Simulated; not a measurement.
# H2N2O2, r2SCAN: a self-consistent calculation at fixed positions

Program: an electronic-structure code (development build), plane waves with its own PAW datasets. The cell is a known structure type with other elements put in, at an estimated volume. It was generated, and needn't be a real material.

## Input

Lengths are in Å, energies in eV and positions fractional. Keys for the starting density, mixing and convergence are left out.

```yaml
crystal:
  lattice:
    - [2.769086, 0.0, 0.0]
    - [0.0, 2.769086, 0.0]
    - [0.0, 0.0, 5.315643]
  atoms:
    - { symbol: H, position: [0.0, 0.5, 0.1789] }
    - { symbol: H, position: [0.5, 0.0, 0.8211] }
    - { symbol: "N", position: [0.0, 0.5, 0.6183] }
    - { symbol: "N", position: [0.5, 0.0, 0.3817] }
    - { symbol: O, position: [0.0, 0.0, 0.0] }
    - { symbol: O, position: [0.5, 0.5, 0.0] }
kpoints:
  mp_grid: { grid: [6, 6, 4], shift: [0.5, 0.5, 0.5] }
magnetization:
  spin_polarized: false
scf:
  occupations: { method: fermi_dirac, width: 0.0219 }
  lower_state_search: "off"
hamiltonian:
  pseudopotentials: { kind: paw }
  xc: r2scan
basis:
  ecutwfc: 500
```

## Result

- Free energy: -1917.3778 eV per cell, -319.5630 eV per atom (its zero depends on the PAW datasets)
- Energy extrapolated to zero smearing: -1917.3743 eV per cell
- Valence electrons: 24
- k-points at the start of the run: 12
- Spin: not polarised

Electrons near each atom are the smooth valence density's integral over a sphere (radii in Å: H 0.66, N 1.02, O 0.95). The spheres may overlap, only waves up to 11 Å⁻¹ are summed, and the values aren't ionic charges.

| Atom | Electrons |
|---|---|
| H 1 | 0.39 |
| H 2 | 0.39 |
| N 3 | 4.13 |
| N 4 | 4.13 |
| O 5 | 5.41 |
| O 6 | 5.41 |

Long-wave Fourier components of the smooth valence density, as its integral over the cell times exp(-iG·r), in electrons:

| h k l | d, Å | Re | Im |
|---|---|---|---|
| 0 0 1 | 5.316 | 5.03 | 0.00 |
| 0 0 2 | 2.658 | 7.78 | 0.00 |
| 0 1 1 | 2.456 | 0.00 | -2.86 |
| 0 1 -1 | 2.456 | 0.00 | 2.86 |
| 1 0 1 | 2.456 | 0.00 | 2.86 |
| 1 0 -1 | 2.456 | 0.00 | -2.86 |
| 1 1 0 | 1.958 | 1.72 | 0.00 |
| 1 -1 0 | 1.958 | 1.72 | 0.00 |
| 0 1 2 | 1.917 | 0.00 | 3.83 |
| 0 1 -2 | 1.917 | 0.00 | -3.83 |
| 1 0 2 | 1.917 | 0.00 | -3.83 |
| 1 0 -2 | 1.917 | 0.00 | 3.83 |
| 1 1 1 | 1.837 | 7.36 | 0.00 |
| 1 1 -1 | 1.837 | 7.36 | 0.00 |

This state isn't known to be the ground state.
